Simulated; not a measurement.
# LaNi5, PBE: a self-consistent calculation at fixed positions

Program: an electronic-structure code (development build), plane waves with its own PAW datasets. The cell is a known structure type with other elements put in, then strained and with its atoms displaced. It was generated, and needn't be a real material.

## Input

Lengths are in Å, energies in eV and positions fractional. Keys for the starting density, mixing and convergence are left out.

```yaml
crystal:
  lattice:
    - [2.508904, 4.41131, 0.01367]
    - [-2.520114, 4.417782, 0.02203]
    - [-0.006508, 0.016045, 3.918412]
  atoms:
    - { symbol: La, position: [0.003563, 0.044416, 0.005692] }
    - { symbol: Ni, position: [0.35003, 0.333266, 0.995664] }
    - { symbol: Ni, position: [0.723976, 0.645084, 0.049564] }
    - { symbol: Ni, position: [0.443479, 0.544781, 0.50262] }
    - { symbol: Ni, position: [0.517112, 0.949676, 0.514634] }
    - { symbol: Ni, position: [0.02528, 0.529221, 0.520158] }
kpoints:
  mp_grid: { grid: [4, 4, 5], shift: [0.0, 0.0, 0.5] }
magnetization:
  spin_polarized: false
scf:
  occupations: { method: fermi_dirac }
  lower_state_search: "off"
hamiltonian:
  pseudopotentials: { kind: paw }
  xc: pbe
basis:
  ecutwfc: 420
```

## Result

- Free energy: -35449.4856 eV per cell, -5908.2476 eV per atom (its zero depends on the PAW datasets)
- Energy extrapolated to zero smearing: -35449.3410 eV per cell
- Valence electrons: 101
- k-points at the start of the run: 42
- Spin: not polarised

Electrons near each atom are the smooth valence density's integral over a sphere (radii in Å: La 1.40, Ni 1.38). The spheres may overlap, only waves up to 11 Å⁻¹ are summed, and the values aren't ionic charges.

| Atom | Electrons |
|---|---|
| La 1 | 8.37 |
| Ni 2 | 17.84 |
| Ni 3 | 17.90 |
| Ni 4 | 17.91 |
| Ni 5 | 17.83 |
| Ni 6 | 18.01 |

Long-wave Fourier components of the smooth valence density, as its integral over the cell times exp(-iG·r), in electrons:

| h k l | d, Å | Re | Im |
|---|---|---|---|
| 1 1 0 | 4.414 | -25.2 | 4.02 |
| 0 1 0 | 4.375 | -26.6 | 9.07 |
| 1 0 0 | 4.365 | -20.0 | -3.62 |
| 0 0 1 | 3.918 | -9.74 | -0.89 |
| 1 1 1 | 2.942 | -1.98 | -1.02 |
| 0 1 1 | 2.929 | 5.24 | -11.5 |
| 1 1 -1 | 2.919 | 5.48 | -0.88 |
| 1 0 1 | 2.917 | 11.2 | 7.57 |
| 1 0 -1 | 2.914 | 2.01 | 6.46 |
| 0 1 -1 | 2.909 | -0.38 | -14.4 |
| 1 2 0 | 2.543 | 14.9 | -13.9 |
| 2 1 0 | 2.537 | 15.3 | -8.28 |
| 1 -1 0 | 2.514 | 12.1 | 5.64 |
| 2 2 0 | 2.207 | 23.4 | 0.88 |

This state isn't known to be the ground state.
